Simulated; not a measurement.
# C2P2Ni2, PBE: a self-consistent calculation at fixed positions

Program: an electronic-structure code (development build), plane waves with its own PAW datasets. The cell is a known structure type with other elements put in, then strained and with its atoms displaced. It was generated, and needn't be a real material.

## Input

Lengths are in Å, energies in eV and positions fractional. Keys for the starting density, mixing and convergence are left out.

```yaml
crystal:
  lattice:
    - [1.790862, 3.10799, -0.012809]
    - [-1.786696, 3.105585, 0.006264]
    - [-0.03745, -0.007419, 7.1044]
  atoms:
    - { symbol: C, position: [0.976788, 0.015752, 0.98823] }
    - { symbol: C, position: [0.008374, 0.927661, 0.545579] }
    - { symbol: P, position: [0.298199, 0.395075, 0.285388] }
    - { symbol: P, position: [0.588534, 0.724608, 0.762768] }
    - { symbol: Ni, position: [0.296496, 0.331678, 0.767374] }
    - { symbol: Ni, position: [0.656676, 0.674221, 0.244644] }
kpoints:
  mp_grid: { grid: [6, 6, 3], shift: [0.5, 0.5, 0.5] }
magnetization:
  spin_polarized: false
scf:
  occupations: { method: fermi_dirac, width: 0.0102 }
  lower_state_search: "off"
hamiltonian:
  pseudopotentials: { kind: paw }
  xc: pbe
basis:
  ecutwfc: 420
```

## Result

- Free energy: -13682.1804 eV per cell, -2280.3634 eV per atom (its zero depends on the PAW datasets)
- Energy extrapolated to zero smearing: -13682.1796 eV per cell
- Valence electrons: 54
- k-points at the start of the run: 54
- Spin: not polarised

Electrons near each atom are the smooth valence density's integral over a sphere (radii in Å: C 1.06, P 1.39, Ni 1.38). The spheres may overlap, only waves up to 11 Å⁻¹ are summed, and the values aren't ionic charges.

| Atom | Electrons |
|---|---|
| C 1 | 3.09 |
| C 2 | 3.13 |
| P 3 | 5.05 |
| P 4 | 5.33 |
| Ni 5 | 18.36 |
| Ni 6 | 18.17 |

Long-wave Fourier components of the smooth valence density, as its integral over the cell times exp(-iG·r), in electrons:

| h k l | d, Å | Re | Im |
|---|---|---|---|
| 0 0 1 | 7.104 | 1.97 | 1.24 |
| 0 0 2 | 3.552 | -28.5 | 2.56 |
| 1 1 0 | 3.107 | -13.2 | -1.10 |
| 1 0 0 | 3.102 | -9.19 | -2.26 |
| 0 1 0 | 3.099 | -10.5 | 1.62 |
| 1 0 -1 | 2.854 | -22.1 | -3.62 |
| 1 1 -1 | 2.849 | 17.6 | 1.72 |
| 0 1 1 | 2.849 | 20.2 | -0.33 |
| 1 1 1 | 2.844 | -19.4 | -2.51 |
| 1 0 1 | 2.832 | 20.8 | 3.07 |
| 0 1 -1 | 2.832 | -21.0 | -2.85 |
| 0 0 3 | 2.368 | -4.13 | 1.94 |
| 1 0 -2 | 2.348 | 10.3 | 2.83 |
| 0 1 2 | 2.344 | 17.7 | -2.04 |

This state isn't known to be the ground state.
